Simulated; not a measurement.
# Rh6H2Sm2, PBE: a self-consistent calculation at fixed positions

Program: an electronic-structure code (development build), plane waves with its own PAW datasets. The cell is disordered. It was generated, and needn't be a real material.

## Input

Lengths are in Å, energies in eV and positions fractional. Keys for the starting density, mixing and convergence are left out.

```yaml
crystal:
  lattice:
    - [5.32324, 1.57031, 0.441518]
    - [-0.447951, 4.972358, -0.093344]
    - [0.095668, -0.88306, 5.977457]
  atoms:
    - { symbol: Rh, position: [0.601874, 0.337542, 0.602286] }
    - { symbol: Rh, position: [0.840722, 0.658807, 0.189338] }
    - { symbol: Rh, position: [0.366563, 0.687572, 0.930681] }
    - { symbol: Rh, position: [0.520406, 0.353036, 0.193632] }
    - { symbol: Rh, position: [0.682805, 0.975598, 0.854957] }
    - { symbol: Rh, position: [0.207247, 0.202581, 0.931743] }
    - { symbol: H, position: [0.53419, 0.729612, 0.662] }
    - { symbol: H, position: [0.003458, 0.93077, 0.953115] }
    - { symbol: Sm, position: [0.355508, 0.927124, 0.393076] }
    - { symbol: Sm, position: [0.048662, 0.534652, 0.596477] }
kpoints:
  mp_grid: { grid: [4, 4, 3], shift: [0.5, 0.5, 0.5] }
magnetization:
  spin_polarized: false
scf:
  occupations: { method: fermi_dirac }
  lower_state_search: "off"
hamiltonian:
  pseudopotentials: { kind: paw }
  xc: pbe
basis:
  ecutwfc: 420
```

## Result

- Free energy: -54928.7656 eV per cell, -5492.8766 eV per atom (its zero depends on the PAW datasets)
- Energy extrapolated to zero smearing: -54927.9970 eV per cell
- Valence electrons: 136
- k-points at the start of the run: 24
- Spin: not polarised

Electrons near each atom are the smooth valence density's integral over a sphere (radii in Å: Rh 1.40, H 0.66, Sm 1.40). The spheres may overlap, only waves up to 11 Å⁻¹ are summed, and the values aren't ionic charges.

| Atom | Electrons |
|---|---|
| Rh 1 | 16.34 |
| Rh 2 | 16.04 |
| Rh 3 | 16.47 |
| Rh 4 | 16.39 |
| Rh 5 | 16.37 |
| Rh 6 | 16.25 |
| H 7 | 0.67 |
| H 8 | 0.61 |
| Sm 9 | 13.88 |
| Sm 10 | 13.86 |

Long-wave Fourier components of the smooth valence density, as its integral over the cell times exp(-iG·r), in electrons:

| h k l | d, Å | Re | Im |
|---|---|---|---|
| 0 0 1 | 5.937 | 14.2 | 5.68 |
| 1 0 0 | 5.441 | -25.9 | -2.48 |
| 0 1 0 | 4.820 | -11.2 | -0.52 |
| 1 0 1 | 4.198 | -0.27 | -2.42 |
| 0 1 -1 | 4.121 | 2.23 | -3.11 |
| 1 1 0 | 4.043 | -8.82 | 8.00 |
| 1 0 -1 | 3.848 | -6.83 | -7.62 |
| 1 1 -1 | 3.483 | 2.50 | -1.69 |
| 0 1 1 | 3.451 | 14.0 | 11.1 |
| 1 -1 0 | 3.288 | -4.08 | -13.6 |
| 1 1 1 | 3.216 | -10.1 | 1.84 |
| 1 -1 1 | 3.117 | -5.04 | 9.42 |
| 0 0 2 | 2.969 | 3.39 | 2.10 |
| 0 1 -2 | 2.758 | 13.7 | -37.6 |

This state isn't known to be the ground state.
